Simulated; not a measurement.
# O, PBE: a self-consistent calculation at fixed positions

Program: an electronic-structure code (development build), plane waves with its own PAW datasets. The system is an isolated atom, molecule or cluster in a periodic box.

## Input

Lengths are in Å, energies in eV and positions fractional. Keys for the starting density, mixing and convergence are left out.

```yaml
crystal:
  lattice:
    - [8.317558, 0.0, 0.0]
    - [0.0, 11.681347, 0.0]
    - [0.0, 0.0, 10.264355]
  atoms:
    - { symbol: O, position: [0.406997, 0.405233, 0.664227] }
kpoints:
  mp_grid: { grid: [1, 1, 1], shift: [0.0, 0.0, 0.0] }
magnetization:
  spin_polarized: false
scf:
  occupations: { method: fermi_dirac, width: 0.0513 }
  lower_state_search: "off"
hamiltonian:
  pseudopotentials: { kind: paw }
  xc: pbe
basis:
  ecutwfc: 420
```

## Result

- Free energy: -560.1531 eV per cell, -560.1531 eV per atom (its zero depends on the PAW datasets)
- Energy extrapolated to zero smearing: -560.0552 eV per cell
- Valence electrons: 6
- k-points at the start of the run: 1
- Spin: not polarised

Electrons near each atom are the smooth valence density's integral over a sphere (radii in Å: O 0.95). The spheres may overlap, only waves up to 11 Å⁻¹ are summed, and the values aren't ionic charges.

| Atom | Electrons |
|---|---|
| O 1 | 5.00 |

Long-wave Fourier components of the smooth valence density, as its integral over the cell times exp(-iG·r), in electrons:

| h k l | d, Å | Re | Im |
|---|---|---|---|
| 0 1 0 | 11.681 | -4.84 | -3.28 |
| 0 0 1 | 10.264 | -2.98 | 4.98 |
| 1 0 0 | 8.318 | -4.76 | -3.14 |
| 0 1 1 | 7.711 | 5.12 | -2.39 |
| 0 1 -1 | 7.711 | -0.32 | 5.64 |
| 1 1 0 | 6.776 | 2.12 | 5.14 |
| 1 -1 0 | 6.776 | 5.56 | -0.06 |
| 1 0 1 | 6.462 | 4.97 | -2.39 |
| 1 0 -1 | 6.462 | -0.25 | 5.51 |
| 0 2 0 | 5.841 | 2.01 | 5.03 |
| 1 1 1 | 5.655 | -5.32 | -0.79 |
| 1 1 -1 | 5.655 | 3.22 | -4.31 |
| 1 -1 1 | 5.655 | -2.71 | 4.65 |
| 1 -1 -1 | 5.655 | -2.81 | -4.58 |

This state isn't known to be the ground state.
